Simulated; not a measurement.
# Li, PBEsol with spin-orbit coupling: a self-consistent calculation at fixed positions

Program: an electronic-structure code (development build), plane waves with its own PAW datasets. The cell matches entry 9012447 of the Crystallography Open Database, at 0.994 times its volume per atom.

## Input

Lengths are in Å, energies in eV and positions fractional. Keys for the starting density, mixing and convergence are left out.

```yaml
crystal:
  lattice:
    - [-1.75168423, 1.75168423, 1.75168423]
    - [1.75168423, -1.75168423, 1.75168423]
    - [1.75168423, 1.75168423, -1.75168423]
  atoms:
    - { symbol: Li, position: [0.0, 0.0, 0.0] }
kpoints:
  mp_grid: { grid: [7, 7, 7], shift: [0.0, 0.0, 0.0] }
magnetization:
  noncollinear: true
  spin_orbit: true
scf:
  occupations: { method: fermi_dirac, width: 0.1248 }
hamiltonian:
  pseudopotentials: { kind: paw_fr }
  xc: pbesol
basis:
  ecutwfc: 420
```

## Result

- Free energy: -203.0093 eV per cell, -203.0093 eV per atom (its zero depends on the PAW datasets)
- Energy extrapolated to zero smearing: -202.9964 eV per cell
- Valence electrons: 3
- k-points at the start of the run: 20
- Spin: spinor wavefunctions, with every site's spin moment under 0.01 μB

Electrons near each atom are the smooth valence density's integral over a sphere (radii in Å: Li 1.40). The spheres may overlap, only waves up to 11 Å⁻¹ are summed, and the values aren't ionic charges.

| Atom | Electrons |
|---|---|
| Li 1 | 2.45 |

Long-wave Fourier components of the smooth valence density, as its integral over the cell times exp(-iG·r), in electrons:

| h k l | d, Å | Re | Im |
|---|---|---|---|
| 0 0 1 | 2.477 | 1.64 | 0.00 |
| 0 1 0 | 2.477 | 1.64 | 0.00 |
| 0 1 -1 | 2.477 | 1.64 | 0.00 |
| 1 0 0 | 2.477 | 1.64 | 0.00 |
| 1 0 -1 | 2.477 | 1.64 | 0.00 |
| 1 -1 0 | 2.477 | 1.64 | 0.00 |
| 1 1 -1 | 1.752 | 1.39 | 0.00 |
| 1 -1 1 | 1.752 | 1.39 | 0.00 |
| 1 -1 -1 | 1.752 | 1.39 | 0.00 |
| 0 1 1 | 1.430 | 1.18 | 0.00 |
| 0 1 -2 | 1.430 | 1.18 | 0.00 |
| 0 2 -1 | 1.430 | 1.18 | 0.00 |
| 1 0 1 | 1.430 | 1.18 | 0.00 |
| 1 0 -2 | 1.430 | 1.18 | 0.00 |

This state isn't known to be the ground state.
